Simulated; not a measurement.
# Ta10Ga30, r2SCAN: a self-consistent calculation at fixed positions

Program: an electronic-structure code (development build), plane waves with its own PAW datasets. The cell is a slab in vacuum. It was generated, and needn't be a real material.

## Input

Lengths are in Å, energies in eV and positions fractional. Keys for the starting density, mixing and convergence are left out.

```yaml
crystal:
  lattice:
    - [3.748651, 0.0, 0.0]
    - [-1.866607, 7.08026, 0.0]
    - [0.0, 0.0, 39.17900661]
  atoms:
    - { symbol: Ta, position: [0.234606, 0.383761, 0.26292985] }
    - { symbol: Ta, position: [0.362293, 0.774018, 0.31563591] }
    - { symbol: Ta, position: [0.588407, 0.191529, 0.37249651] }
    - { symbol: Ta, position: [0.796186, 0.626189, 0.43331808] }
    - { symbol: Ta, position: [0.019309, 0.025132, 0.49222382] }
    - { symbol: Ta, position: [0.279726, 0.476939, 0.55273628] }
    - { symbol: Ta, position: [0.450446, 0.900603, 0.60907584] }
    - { symbol: Ta, position: [0.605777, 0.286633, 0.66679337] }
    - { symbol: Ta, position: [0.874474, 0.733091, 0.72797989] }
    - { symbol: Ta, position: [0.071352, 0.146743, 0.78304708] }
    - { symbol: Ga, position: [0.792166, 0.565828, 0.21695292] }
    - { symbol: Ga, position: [0.005082, 0.972303, 0.27436058] }
    - { symbol: Ga, position: [0.190958, 0.384214, 0.33319286] }
    - { symbol: Ga, position: [0.411189, 0.829249, 0.38593182] }
    - { symbol: Ga, position: [0.618702, 0.252555, 0.44853839] }
    - { symbol: Ga, position: [0.867282, 0.642146, 0.50869585] }
    - { symbol: Ga, position: [0.029992, 0.091648, 0.56562148] }
    - { symbol: Ga, position: [0.271536, 0.508486, 0.62208652] }
    - { symbol: Ga, position: [0.49688, 0.895854, 0.67613688] }
    - { symbol: Ga, position: [0.641416, 0.339563, 0.74283066] }
    - { symbol: Ga, position: [0.435143, 0.802341, 0.24208293] }
    - { symbol: Ga, position: [0.542697, 0.161119, 0.30374994] }
    - { symbol: Ga, position: [0.77479, 0.605498, 0.36148659] }
    - { symbol: Ga, position: [0.068548, 0.034603, 0.41826762] }
    - { symbol: Ga, position: [0.217046, 0.437242, 0.4724557] }
    - { symbol: Ga, position: [0.448747, 0.860523, 0.53334001] }
    - { symbol: Ga, position: [0.682367, 0.279444, 0.59731765] }
    - { symbol: Ga, position: [0.87861, 0.719716, 0.65321268] }
    - { symbol: Ga, position: [0.043293, 0.100491, 0.71182921] }
    - { symbol: Ga, position: [0.340954, 0.526705, 0.76604483] }
    - { symbol: Ga, position: [0.590496, 0.156821, 0.23583505] }
    - { symbol: Ga, position: [0.729498, 0.581212, 0.28878288] }
    - { symbol: Ga, position: [0.007981, 0.998584, 0.34801991] }
    - { symbol: Ga, position: [0.234657, 0.432028, 0.40490652] }
    - { symbol: Ga, position: [0.385521, 0.828692, 0.4669033] }
    - { symbol: Ga, position: [0.681593, 0.257569, 0.52236681] }
    - { symbol: Ga, position: [0.823765, 0.697397, 0.57883874] }
    - { symbol: Ga, position: [0.110985, 0.099325, 0.63327165] }
    - { symbol: Ga, position: [0.296551, 0.515138, 0.69458442] }
    - { symbol: Ga, position: [0.487332, 0.937152, 0.75158121] }
kpoints:
  mp_grid: { grid: [5, 3, 1], shift: [0.0, 0.0, 0.0] }
magnetization:
  spin_polarized: false
scf:
  occupations: { method: fermi_dirac }
  lower_state_search: "off"
hamiltonian:
  pseudopotentials: { kind: paw }
  xc: r2scan
efield:
  axis: 3
  dipole_correction: true
basis:
  ecutwfc: 500
```

## Result

- Free energy: -213145.8900 eV per cell, -5328.6472 eV per atom (its zero depends on the PAW datasets)
- Energy extrapolated to zero smearing: -213145.6654 eV per cell
- Valence electrons: 520
- k-points at the start of the run: 8
- Spin: not polarised

Electrons near each atom are the smooth valence density's integral over a sphere (radii in Å: Ta 1.40, Ga 1.40). The spheres may overlap, only waves up to 11 Å⁻¹ are summed, and the values aren't ionic charges.

| Atom | Electrons |
|---|---|
| Ta 1 | 11.32 |
| Ta 2 | 11.32 |
| Ta 3 | 11.43 |
| Ta 4 | 11.33 |
| Ta 5 | 11.33 |
| Ta 6 | 11.31 |
| Ta 7 | 11.48 |
| Ta 8 | 11.27 |
| Ta 9 | 11.29 |
| Ta 10 | 10.94 |
| Ga 11 | 11.86 |
| Ga 12 | 12.38 |
| Ga 13 | 12.37 |
| Ga 14 | 12.42 |
| Ga 15 | 12.34 |
| Ga 16 | 12.37 |
| Ga 17 | 12.36 |
| Ga 18 | 12.27 |
| Ga 19 | 12.45 |
| Ga 20 | 12.38 |
| Ga 21 | 12.17 |
| Ga 22 | 12.44 |
| Ga 23 | 12.34 |
| Ga 24 | 12.25 |
| Ga 25 | 12.39 |
| Ga 26 | 12.39 |
| Ga 27 | 12.44 |
| Ga 28 | 12.38 |
| Ga 29 | 12.28 |
| Ga 30 | 12.28 |
| Ga 31 | 12.13 |
| Ga 32 | 12.70 |
| Ga 33 | 12.57 |
| Ga 34 | 12.40 |
| Ga 35 | 12.52 |
| Ga 36 | 12.29 |
| Ga 37 | 12.44 |
| Ga 38 | 12.71 |
| Ga 39 | 12.30 |
| Ga 40 | 12.44 |

Long-wave Fourier components of the smooth valence density, as its integral over the cell times exp(-iG·r), in electrons:

| h k l | d, Å | Re | Im |
|---|---|---|---|
| 0 0 1 | 39.179 | -275 | -1.48 |
| 0 0 2 | 19.590 | -70.2 | 0.30 |
| 0 0 3 | 13.060 | 70.1 | 3.08 |
| 0 0 4 | 9.795 | 55.9 | -4.54 |
| 0 0 5 | 7.836 | -13.9 | 1.63 |
| 0 1 0 | 7.080 | 2.44 | -1.12 |
| 0 1 1 | 6.967 | 3.53 | 3.36 |
| 0 1 -1 | 6.967 | -9.39 | -8.72 |
| 0 1 2 | 6.659 | 5.05 | 3.70 |
| 0 1 -2 | 6.659 | -8.24 | 3.40 |
| 0 0 6 | 6.530 | -45.2 | 3.51 |
| 0 1 3 | 6.224 | 1.82 | 4.15 |
| 0 1 -3 | 6.224 | 15.2 | 0.65 |
| 0 1 4 | 5.738 | -12.8 | -8.47 |

This state isn't known to be the ground state.
